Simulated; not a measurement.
# Tl4RuNi3, PBE: a self-consistent calculation at fixed positions

Program: an electronic-structure code (development build), plane waves with its own PAW datasets. The cell is a crystal's, with a point defect. It was generated, and needn't be a real material.

## Input

Lengths are in Å, energies in eV and positions fractional. Keys for the starting density, mixing and convergence are left out.

```yaml
crystal:
  lattice:
    - [6.572189, 3.901539, 0.199625]
    - [-2.248443, 4.001502, 0.016122]
    - [0.114741, 0.089527, 5.479205]
  atoms:
    - { symbol: Tl, position: [0.167779, 0.479302, 0.218179] }
    - { symbol: Tl, position: [0.662381, 0.007865, 0.295038] }
    - { symbol: Tl, position: [0.359838, 0.015529, 0.741016] }
    - { symbol: Tl, position: [0.846342, 0.519435, 0.736362] }
    - { symbol: Ru, position: [0.023761, 0.019584, 0.974413] }
    - { symbol: Ni, position: [0.488905, 0.502546, 0.02765] }
    - { symbol: Ni, position: [0.992027, 0.977736, 0.523852] }
    - { symbol: Ni, position: [0.51286, 0.488487, 0.498755] }
kpoints:
  mp_grid: { grid: [3, 4, 4], shift: [0.5, 0.0, 0.0] }
magnetization:
  spin_polarized: false
scf:
  occupations: { method: fermi_dirac }
  lower_state_search: "off"
hamiltonian:
  pseudopotentials: { kind: paw }
  xc: pbe
basis:
  ecutwfc: 420
```

## Result

- Free energy: -69169.7973 eV per cell, -8646.2247 eV per atom (its zero depends on the PAW datasets)
- Energy extrapolated to zero smearing: -69169.6361 eV per cell
- Valence electrons: 122
- k-points at the start of the run: 26
- Spin: not polarised

Electrons near each atom are the smooth valence density's integral over a sphere (radii in Å: Tl 1.40, Ru 1.40, Ni 1.38). The spheres may overlap, only waves up to 11 Å⁻¹ are summed, and the values aren't ionic charges.

| Atom | Electrons |
|---|---|
| Tl 1 | 11.28 |
| Tl 2 | 11.23 |
| Tl 3 | 11.25 |
| Tl 4 | 11.25 |
| Ru 5 | 14.88 |
| Ni 6 | 17.25 |
| Ni 7 | 17.34 |
| Ni 8 | 17.31 |

Long-wave Fourier components of the smooth valence density, as its integral over the cell times exp(-iG·r), in electrons:

| h k l | d, Å | Re | Im |
|---|---|---|---|
| 1 0 0 | 7.633 | -3.64 | -0.75 |
| 0 0 1 | 5.473 | -5.33 | 2.24 |
| 0 1 0 | 4.589 | -3.19 | -1.75 |
| 1 0 1 | 4.562 | -1.49 | -2.48 |
| 1 0 -1 | 4.342 | -0.07 | -15.7 |
| 1 1 0 | 3.974 | 35.1 | 2.34 |
| 1 -1 0 | 3.892 | 39.6 | -2.37 |
| 2 0 0 | 3.817 | 42.7 | -0.79 |
| 0 1 1 | 3.527 | -8.56 | 4.51 |
| 0 1 -1 | 3.506 | -5.27 | -8.92 |
| 1 1 1 | 3.267 | 19.9 | -5.68 |
| 2 0 1 | 3.210 | -29.9 | 3.47 |
| 1 -1 1 | 3.205 | 22.8 | 5.30 |
| 1 1 -1 | 3.167 | -25.8 | -3.14 |

This state isn't known to be the ground state.
